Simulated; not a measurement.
# ZrGe2Cl6, a composed functional: a self-consistent calculation at fixed positions

Program: an electronic-structure code (development build), plane waves with its own PAW datasets. The cell is a known structure type with other elements put in, then strained and with its atoms displaced. It was generated, and needn't be a real material.

## Input

Lengths are in Å, energies in eV and positions fractional. Keys for the starting density, mixing and convergence are left out.

```yaml
crystal:
  lattice:
    - [-0.007329, 4.686428, 4.723626]
    - [4.697959, -0.015869, 4.732166]
    - [4.68137, 4.678379, 0.00072]
  atoms:
    - { symbol: Zr, position: [0.995846, 0.975072, 0.982268] }
    - { symbol: Ge, position: [0.286021, 0.315922, 0.208114] }
    - { symbol: Ge, position: [0.725664, 0.754475, 0.747858] }
    - { symbol: Cl, position: [0.754857, 0.226698, 0.240223] }
    - { symbol: Cl, position: [0.296443, 0.669566, 0.235519] }
    - { symbol: Cl, position: [0.284381, 0.740881, 0.74083] }
    - { symbol: Cl, position: [0.733884, 0.259056, 0.776022] }
    - { symbol: Cl, position: [0.218963, 0.227552, 0.799931] }
    - { symbol: Cl, position: [0.750697, 0.729377, 0.273242] }
kpoints:
  mp_grid: { grid: [4, 4, 4], shift: [0.5, 0.5, 0.0] }
magnetization:
  spin_polarized: false
scf:
  occupations: { method: gaussian, width: 0.0228 }
  lower_state_search: "off"
hamiltonian:
  pseudopotentials: { kind: paw }
  xc: { exchange: { slater: 0.51, b88: 0.49 }, correlation: lyp }
basis:
  ecutwfc: 420
```

## Result

- Free energy: -18933.0374 eV per cell, -2103.6708 eV per atom (its zero depends on the PAW datasets)
- Energy extrapolated to zero smearing: -18933.0366 eV per cell
- Valence electrons: 82
- k-points at the start of the run: 32
- Spin: not polarised

Electrons near each atom are the smooth valence density's integral over a sphere (radii in Å: Zr 1.40, Ge 1.40, Cl 1.28). The spheres may overlap, only waves up to 11 Å⁻¹ are summed, and the values aren't ionic charges.

| Atom | Electrons |
|---|---|
| Zr 1 | 10.62 |
| Ge 2 | 12.32 |
| Ge 3 | 12.24 |
| Cl 4 | 6.25 |
| Cl 5 | 6.22 |
| Cl 6 | 6.31 |
| Cl 7 | 6.32 |
| Cl 8 | 6.29 |
| Cl 9 | 6.25 |

Long-wave Fourier components of the smooth valence density, as its integral over the cell times exp(-iG·r), in electrons:

| h k l | d, Å | Re | Im |
|---|---|---|---|
| 0 1 0 | 5.447 | 2.16 | 1.78 |
| 1 0 0 | 5.434 | 2.61 | 0.93 |
| 1 1 1 | 5.423 | 19.1 | 2.15 |
| 0 0 1 | 5.421 | 14.5 | 1.22 |
| 1 1 0 | 4.728 | -1.60 | 5.76 |
| 0 1 1 | 4.693 | -5.13 | 3.31 |
| 1 0 1 | 4.690 | -3.84 | -1.84 |
| 1 2 1 | 3.334 | 14.0 | -3.15 |
| 0 1 -1 | 3.332 | 17.4 | -11.0 |
| 1 0 -1 | 3.327 | 17.6 | -5.38 |
| 2 1 1 | 3.327 | 16.0 | -2.13 |
| 1 -1 0 | 3.326 | 19.7 | 6.54 |
| 1 1 2 | 3.309 | 18.4 | 0.01 |
| 1 2 0 | 2.851 | 12.5 | -3.80 |

This state isn't known to be the ground state.
